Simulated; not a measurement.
# TiNaSe2, PBEsol: a self-consistent calculation at fixed positions

Program: an electronic-structure code (development build), plane waves with its own PAW datasets. The cell is a known structure type with other elements put in, at an estimated volume. It was generated, and needn't be a real material.

## Input

Lengths are in Å, energies in eV and positions fractional. Keys for the starting density, mixing and convergence are left out.

```yaml
crystal:
  lattice:
    - [1.789369, 3.099275, 0.0]
    - [-1.789369, 3.099275, 0.0]
    - [-1.789369, 1.033088, 7.077007]
  atoms:
    - { symbol: Ti, position: [0.0, 0.0, 0.0] }
    - { symbol: Na, position: [0.5, 0.0, 0.5] }
    - { symbol: Se, position: [0.274, 0.452, 0.822] }
    - { symbol: Se, position: [0.726, 0.548, 0.178] }
kpoints:
  mp_grid: { grid: [6, 6, 3], shift: [0.0, 0.5, 0.0] }
magnetization:
  spin_polarized: false
scf:
  occupations: { method: methfessel_paxton, width: 0.1736 }
  lower_state_search: "off"
hamiltonian:
  pseudopotentials: { kind: paw }
  xc: pbesol
basis:
  ecutwfc: 420
```

## Result

- Free energy: -14801.9919 eV per cell, -3700.4980 eV per atom (its zero depends on the PAW datasets)
- Energy extrapolated to zero smearing: -14801.9908 eV per cell
- Valence electrons: 53
- k-points at the start of the run: 33
- Spin: not polarised

Electrons near each atom are the smooth valence density's integral over a sphere (radii in Å: Ti 1.40, Na 1.40, Se 1.40). The spheres may overlap, only waves up to 11 Å⁻¹ are summed, and the values aren't ionic charges.

| Atom | Electrons |
|---|---|
| Ti 1 | 11.46 |
| Na 2 | 8.28 |
| Se 3 | 15.37 |
| Se 4 | 15.37 |

Long-wave Fourier components of the smooth valence density, as its integral over the cell times exp(-iG·r), in electrons:

| h k l | d, Å | Re | Im |
|---|---|---|---|
| 0 0 1 | 7.077 | 15.4 | 0.00 |
| 0 0 2 | 3.538 | 0.27 | 0.00 |
| 0 1 1 | 3.067 | -2.57 | 0.00 |
| 1 0 0 | 3.067 | -2.57 | 0.00 |
| 1 1 0 | 3.067 | -2.57 | 0.00 |
| 0 1 0 | 2.975 | -6.88 | 0.00 |
| 1 0 -1 | 2.975 | -6.87 | 0.00 |
| 1 1 1 | 2.975 | -6.87 | 0.00 |
| 1 0 1 | 2.676 | 29.6 | 0.00 |
| 1 1 -1 | 2.676 | 29.6 | 0.00 |
| 0 1 2 | 2.676 | 29.6 | 0.00 |
| 0 1 -1 | 2.503 | -13.0 | 0.00 |
| 1 0 -2 | 2.503 | -13.0 | 0.00 |
| 1 1 2 | 2.503 | -13.0 | 0.00 |

This state isn't known to be the ground state.
